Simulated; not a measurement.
# Pt4In2Sr4, r2SCAN: a self-consistent calculation at fixed positions

Program: an electronic-structure code (development build), plane waves with its own PAW datasets. The cell is strained, with displaced atoms. It was generated, and needn't be a real material.

## Input

Lengths are in Å, energies in eV and positions fractional. Keys for the starting density, mixing and convergence are left out.

```yaml
crystal:
  lattice:
    - [5.10437, 3.014308, -0.002328]
    - [5.073008, -2.960547, 0.027313]
    - [1.855391, 0.049912, -8.148098]
  atoms:
    - { symbol: Pt, position: [0.310033, 0.938532, 0.011844] }
    - { symbol: Pt, position: [0.967213, 0.695191, 0.523891] }
    - { symbol: Pt, position: [0.694876, 0.995773, 0.015297] }
    - { symbol: Pt, position: [0.978431, 0.295447, 0.50973] }
    - { symbol: In, position: [0.106068, 0.9223, 0.744558] }
    - { symbol: In, position: [0.877192, 0.144318, 0.22166] }
    - { symbol: Sr, position: [0.52593, 0.231934, 0.645229] }
    - { symbol: Sr, position: [0.810508, 0.521233, 0.881265] }
    - { symbol: Sr, position: [0.512424, 0.771669, 0.342586] }
    - { symbol: Sr, position: [0.232939, 0.51237, 0.171795] }
kpoints:
  mp_grid: { grid: [4, 4, 3], shift: [0.0, 0.0, 0.0] }
magnetization:
  spin_polarized: false
scf:
  occupations: { method: fermi_dirac, width: 0.03 }
  lower_state_search: "off"
hamiltonian:
  pseudopotentials: { kind: paw }
  xc: r2scan
basis:
  ecutwfc: 500
```

## Result

- Free energy: -75598.2858 eV per cell, -7559.8286 eV per atom (its zero depends on the PAW datasets)
- Energy extrapolated to zero smearing: -75598.2793 eV per cell
- Valence electrons: 138
- k-points at the start of the run: 26
- Spin: not polarised

Electrons near each atom are the smooth valence density's integral over a sphere (radii in Å: Pt 1.40, In 1.40, Sr 1.40). The spheres may overlap, only waves up to 11 Å⁻¹ are summed, and the values aren't ionic charges.

| Atom | Electrons |
|---|---|
| Pt 1 | 17.18 |
| Pt 2 | 17.14 |
| Pt 3 | 17.14 |
| Pt 4 | 17.23 |
| In 5 | 11.61 |
| In 6 | 11.61 |
| Sr 7 | 8.09 |
| Sr 8 | 8.14 |
| Sr 9 | 8.11 |
| Sr 10 | 8.13 |

Long-wave Fourier components of the smooth valence density, as its integral over the cell times exp(-iG·r), in electrons:

| h k l | d, Å | Re | Im |
|---|---|---|---|
| 0 0 1 | 8.152 | 2.21 | -1.33 |
| 1 0 0 | 5.138 | 24.0 | 7.50 |
| 0 1 0 | 5.101 | 22.9 | 4.05 |
| 1 1 0 | 4.964 | 0.39 | -5.29 |
| 1 1 1 | 4.726 | 2.80 | -2.13 |
| 1 0 1 | 4.608 | -25.4 | 3.28 |
| 0 1 1 | 4.543 | 25.7 | 6.63 |
| 0 1 -1 | 4.135 | 29.7 | 5.13 |
| 1 0 -1 | 4.125 | -28.8 | -8.46 |
| 0 0 2 | 4.076 | 28.1 | -13.6 |
| 1 1 -1 | 3.879 | 4.85 | 0.56 |
| 1 1 2 | 3.556 | -7.45 | -7.57 |
| 1 0 2 | 3.402 | 0.06 | 2.33 |
| 0 1 2 | 3.360 | -4.02 | 0.18 |

This state isn't known to be the ground state.
